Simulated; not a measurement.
# O6Ba2YbRu, PBE: a self-consistent calculation at fixed positions

Program: an electronic-structure code (development build), plane waves with its own PAW datasets. The cell is a known structure type with other elements put in, then strained and with its atoms displaced. It was generated, and needn't be a real material.

## Input

Lengths are in Å, energies in eV and positions fractional. Keys for the starting density, mixing and convergence are left out.

```yaml
crystal:
  lattice:
    - [-0.146677, 4.305252, 4.311135]
    - [3.926552, -0.027346, 4.191804]
    - [3.970402, 4.229772, -0.071196]
  atoms:
    - { symbol: O, position: [0.733445, 0.270383, 0.267332] }
    - { symbol: O, position: [0.262307, 0.7433, 0.264533] }
    - { symbol: O, position: [0.262257, 0.738235, 0.73798] }
    - { symbol: O, position: [0.731603, 0.269188, 0.731187] }
    - { symbol: O, position: [0.266215, 0.269914, 0.728638] }
    - { symbol: O, position: [0.718285, 0.738775, 0.262658] }
    - { symbol: Ba, position: [0.247294, 0.244524, 0.256564] }
    - { symbol: Ba, position: [0.756857, 0.75474, 0.754592] }
    - { symbol: Yb, position: [0.00258, 0.996885, 0.998558] }
    - { symbol: Ru, position: [0.508356, 0.494089, 0.504103] }
kpoints:
  mp_grid: { grid: [4, 4, 4], shift: [0.5, 0.0, 0.5] }
magnetization:
  spin_polarized: false
scf:
  occupations: { method: fermi_dirac, width: 0.0535 }
  lower_state_search: "off"
hamiltonian:
  pseudopotentials: { kind: paw }
  xc: pbe
basis:
  ecutwfc: 420
```

## Result

- Free energy: -34985.1374 eV per cell, -3498.5137 eV per atom (its zero depends on the PAW datasets)
- Energy extrapolated to zero smearing: -34985.0854 eV per cell
- Valence electrons: 96
- k-points at the start of the run: 32
- Spin: not polarised

Electrons near each atom are the smooth valence density's integral over a sphere (radii in Å: O 0.95, Ba 1.40, Yb 1.40, Ru 1.40). The spheres may overlap, only waves up to 11 Å⁻¹ are summed, and the values aren't ionic charges.

| Atom | Electrons |
|---|---|
| O 1 | 5.72 |
| O 2 | 5.63 |
| O 3 | 5.71 |
| O 4 | 5.67 |
| O 5 | 5.64 |
| O 6 | 5.66 |
| Ba 7 | 7.36 |
| Ba 8 | 7.36 |
| Yb 9 | 22.32 |
| Ru 10 | 15.97 |

Long-wave Fourier components of the smooth valence density, as its integral over the cell times exp(-iG·r), in electrons:

| h k l | d, Å | Re | Im |
|---|---|---|---|
| 1 0 0 | 4.973 | 4.20 | 0.15 |
| 0 0 1 | 4.855 | 4.10 | 0.47 |
| 0 1 0 | 4.786 | 4.86 | 0.07 |
| 1 1 1 | 4.740 | 2.86 | 0.73 |
| 1 1 0 | 4.283 | 31.0 | -0.57 |
| 1 0 1 | 4.280 | 30.8 | -0.10 |
| 0 1 1 | 4.018 | 30.6 | 1.19 |
| 2 1 1 | 3.043 | 24.5 | -2.48 |
| 0 1 -1 | 3.012 | 24.0 | 1.89 |
| 1 0 -1 | 3.000 | 24.0 | -0.92 |
| 1 -1 0 | 2.966 | 23.6 | -1.71 |
| 1 1 2 | 2.894 | 23.0 | 0.24 |
| 1 2 1 | 2.866 | 22.9 | 0.11 |
| 2 1 0 | 2.615 | 7.95 | 0.60 |

This state isn't known to be the ground state.
